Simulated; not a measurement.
# Au, a composed functional: a self-consistent calculation at fixed positions

Program: an electronic-structure code (development build), plane waves with its own PAW datasets. The system is an isolated atom, molecule or cluster in a periodic box.

## Input

Lengths are in Å, energies in eV and positions fractional. Keys for the starting density, mixing and convergence are left out.

```yaml
crystal:
  lattice:
    - [10.709651, 0.0, 0.0]
    - [0.0, 9.717842, 0.0]
    - [0.0, 0.0, 11.491907]
  atoms:
    - { symbol: Au, position: [0.178919, 0.018261, 0.449878] }
kpoints:
  mp_grid: { grid: [1, 1, 1], shift: [0.0, 0.0, 0.0] }
magnetization:
  spin_polarized: false
scf:
  occupations: { method: methfessel_paxton, width: 0.0115 }
  lower_state_search: "off"
hamiltonian:
  pseudopotentials: { kind: paw }
  xc: { exchange: slater, correlation: pbe }
basis:
  ecutwfc: 420
```

## Result

- Free energy: -12766.3871 eV per cell, -12766.3871 eV per atom (its zero depends on the PAW datasets)
- Energy extrapolated to zero smearing: -12766.3863 eV per cell
- Valence electrons: 19
- k-points at the start of the run: 1
- Spin: not polarised

Electrons near each atom are the smooth valence density's integral over a sphere (radii in Å: Au 1.40). The spheres may overlap, only waves up to 11 Å⁻¹ are summed, and the values aren't ionic charges.

| Atom | Electrons |
|---|---|
| Au 1 | 17.56 |

Long-wave Fourier components of the smooth valence density, as its integral over the cell times exp(-iG·r), in electrons:

| h k l | d, Å | Re | Im |
|---|---|---|---|
| 0 0 1 | 11.492 | -17.4 | -5.67 |
| 1 0 0 | 10.710 | 7.87 | -16.4 |
| 0 1 0 | 9.718 | 17.9 | -2.07 |
| 1 0 1 | 7.835 | -12.1 | 12.7 |
| 1 0 -1 | 7.835 | -2.31 | 17.4 |
| 0 1 1 | 7.420 | -17.1 | -3.47 |
| 0 1 -1 | 7.420 | -15.8 | 7.26 |
| 1 1 0 | 7.197 | 5.65 | -16.4 |
| 1 -1 0 | 7.197 | 9.23 | -14.7 |
| 1 1 1 | 6.099 | -10.1 | 13.4 |
| 1 1 -1 | 6.099 | -0.28 | 16.7 |
| 1 -1 1 | 6.099 | -12.9 | 10.7 |
| 1 -1 -1 | 6.099 | -4.09 | 16.2 |
| 0 0 2 | 5.746 | 13.3 | 9.71 |

This state isn't known to be the ground state.
